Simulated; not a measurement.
# Al4Li4O8Br, a composed functional: a self-consistent calculation at fixed positions

Program: an electronic-structure code (development build), plane waves with its own PAW datasets. The cell is a crystal's, with a point defect. It was generated, and needn't be a real material.

## Input

Lengths are in Å, energies in eV and positions fractional. Keys for the starting density, mixing and convergence are left out.

```yaml
crystal:
  lattice:
    - [5.346926, -3.0e-05, -0.036147]
    - [-3.0e-05, 5.365169, -0.031572]
    - [-0.044013, -0.038442, 6.44642]
  atoms:
    - { symbol: Al, position: [0.169128, 0.175094, 0.995296] }
    - { symbol: Al, position: [0.320172, 0.6804, 0.251498] }
    - { symbol: Al, position: [0.813982, 0.819942, 0.492078] }
    - { symbol: Al, position: [0.674869, 0.324072, 0.751243] }
    - { symbol: Li, position: [0.814735, 0.803214, 0.999051] }
    - { symbol: Li, position: [0.692989, 0.315787, 0.24323] }
    - { symbol: Li, position: [0.195948, 0.190733, 0.498913] }
    - { symbol: Li, position: [0.30098, 0.682146, 0.75031] }
    - { symbol: O, position: [0.219288, 0.836196, 0.023531] }
    - { symbol: O, position: [0.668208, 0.71052, 0.272576] }
    - { symbol: O, position: [0.786817, 0.17051, 0.515642] }
    - { symbol: O, position: [0.337784, 0.295901, 0.774844] }
    - { symbol: O, position: [0.717276, 0.666687, 0.730005] }
    - { symbol: O, position: [0.157029, 0.787493, 0.478414] }
    - { symbol: O, position: [0.28766, 0.336778, 0.225464] }
    - { symbol: O, position: [0.834769, 0.208257, 0.98737] }
    - { symbol: Br, position: [0.947835, 0.451284, 0.968753] }
kpoints:
  mp_grid: { grid: [4, 4, 3], shift: [0.5, 0.5, 0.5] }
magnetization:
  spin_polarized: false
scf:
  occupations: { method: fermi_dirac, width: 0.1115 }
  lower_state_search: "off"
hamiltonian:
  pseudopotentials: { kind: paw }
  xc: { exchange: { slater: 0.88, rpbe: 0.12 }, correlation: lyp }
total_charge: 1
basis:
  ecutwfc: 420
```

## Result

- Free energy: -9912.7919 eV per cell, -583.1054 eV per atom (its zero depends on the PAW datasets)
- Energy extrapolated to zero smearing: -9912.7919 eV per cell
- Valence electrons: 78
- k-points at the start of the run: 24
- Spin: not polarised

Electrons near each atom are the smooth valence density's integral over a sphere (radii in Å: Al 1.40, Li 1.40, O 0.95, Br 1.40). The spheres may overlap, only waves up to 11 Å⁻¹ are summed, and the values aren't ionic charges.

| Atom | Electrons |
|---|---|
| Al 1 | 4.59 |
| Al 2 | 3.72 |
| Al 3 | 3.87 |
| Al 4 | 3.98 |
| Li 5 | 3.82 |
| Li 6 | 3.46 |
| Li 7 | 3.15 |
| Li 8 | 3.27 |
| O 9 | 5.73 |
| O 10 | 5.76 |
| O 11 | 5.68 |
| O 12 | 5.74 |
| O 13 | 5.75 |
| O 14 | 5.72 |
| O 15 | 5.72 |
| O 16 | 6.27 |
| Br 17 | 8.61 |

Long-wave Fourier components of the smooth valence density, as its integral over the cell times exp(-iG·r), in electrons:

| h k l | d, Å | Re | Im |
|---|---|---|---|
| 0 0 1 | 6.446 | 5.58 | 0.45 |
| 0 1 0 | 5.365 | -5.67 | -1.25 |
| 1 0 0 | 5.347 | 5.05 | 1.65 |
| 0 1 -1 | 4.148 | -5.59 | -1.71 |
| 1 0 -1 | 4.143 | 5.00 | -1.35 |
| 0 1 1 | 4.100 | -2.43 | -4.09 |
| 1 0 1 | 4.088 | 2.01 | -0.19 |
| 1 -1 0 | 3.787 | 3.08 | -0.55 |
| 1 1 0 | 3.787 | 3.10 | -1.73 |
| 1 1 -1 | 3.291 | -2.59 | -3.15 |
| 1 -1 -1 | 3.267 | -4.97 | 0.70 |
| 1 -1 1 | 3.264 | -0.77 | -0.03 |
| 1 1 1 | 3.240 | -2.89 | -4.80 |
| 0 0 2 | 3.223 | 3.01 | 1.05 |

This state isn't known to be the ground state.
